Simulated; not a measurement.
# Cs2Se6YCaZn2, a composed functional: a self-consistent calculation at fixed positions

Program: an electronic-structure code (development build), plane waves with its own PAW datasets. The cell is a crystal's, with a point defect. It was generated, and needn't be a real material.

## Input

Lengths are in Å, energies in eV and positions fractional. Keys for the starting density, mixing and convergence are left out.

```yaml
crystal:
  lattice:
    - [4.040901, 0.04508, -0.002814]
    - [1.934368, -7.948543, -0.098748]
    - [0.007425, -0.134533, -10.766309]
  atoms:
    - { symbol: Cs, position: [0.747389, 0.517367, 0.75388] }
    - { symbol: Cs, position: [0.264979, 0.483886, 0.254357] }
    - { symbol: Se, position: [0.376279, 0.232192, 0.942291] }
    - { symbol: Se, position: [0.650032, 0.766685, 0.440255] }
    - { symbol: Se, position: [0.602578, 0.760832, 0.054069] }
    - { symbol: Se, position: [0.387673, 0.237025, 0.563479] }
    - { symbol: "Y", position: [0.01367, 0.003163, 0.999075] }
    - { symbol: Ca, position: [0.011401, 0.985716, 0.507032] }
    - { symbol: Se, position: [0.080206, 0.886253, 0.755156] }
    - { symbol: Se, position: [0.940061, 0.114415, 0.241995] }
    - { symbol: Zn, position: [0.442625, 0.089779, 0.748346] }
    - { symbol: Zn, position: [0.511845, 0.921088, 0.255742] }
kpoints:
  mp_grid: { grid: [5, 3, 2], shift: [0.5, 0.5, 0.5] }
magnetization:
  spin_polarized: false
scf:
  occupations: { method: fermi_dirac }
  lower_state_search: "off"
hamiltonian:
  pseudopotentials: { kind: paw }
  xc: { exchange: r2scan, correlation: pbe }
basis:
  ecutwfc: 500
```

## Result

- Free energy: -56585.9693 eV per cell, -4715.4974 eV per atom (its zero depends on the PAW datasets)
- Energy extrapolated to zero smearing: -56585.8786 eV per cell
- Valence electrons: 159
- k-points at the start of the run: 15
- Spin: not polarised

Electrons near each atom are the smooth valence density's integral over a sphere (radii in Å: Cs 1.40, Se 1.40, Y 1.40, Ca 1.40, Zn 1.40). The spheres may overlap, only waves up to 11 Å⁻¹ are summed, and the values aren't ionic charges.

| Atom | Electrons |
|---|---|
| Cs 1 | 6.71 |
| Cs 2 | 6.70 |
| Se 3 | 15.19 |
| Se 4 | 15.17 |
| Se 5 | 15.13 |
| Se 6 | 15.11 |
| Y 7 | 8.84 |
| Ca 8 | 8.51 |
| Se 9 | 15.17 |
| Se 10 | 15.16 |
| Zn 11 | 11.43 |
| Zn 12 | 11.33 |

Long-wave Fourier components of the smooth valence density, as its integral over the cell times exp(-iG·r), in electrons:

| h k l | d, Å | Re | Im |
|---|---|---|---|
| 0 0 1 | 10.764 | 1.90 | 1.16 |
| 0 1 0 | 7.968 | 51.2 | 0.01 |
| 0 1 1 | 6.481 | 12.4 | -0.86 |
| 0 1 -1 | 6.330 | -10.4 | -1.38 |
| 0 0 2 | 5.382 | -3.22 | 0.08 |
| 0 1 2 | 4.512 | -11.7 | 1.54 |
| 0 1 -2 | 4.410 | -5.35 | 2.33 |
| 0 2 0 | 3.984 | -14.9 | -0.28 |
| 1 0 0 | 3.937 | -18.8 | -4.41 |
| 1 1 0 | 3.896 | -18.7 | -3.15 |
| 0 2 1 | 3.767 | -3.84 | -4.64 |
| 0 2 -1 | 3.707 | 2.88 | -2.25 |
| 1 0 -1 | 3.703 | -19.3 | -2.60 |
| 1 0 1 | 3.692 | 17.5 | -3.14 |

This state isn't known to be the ground state.
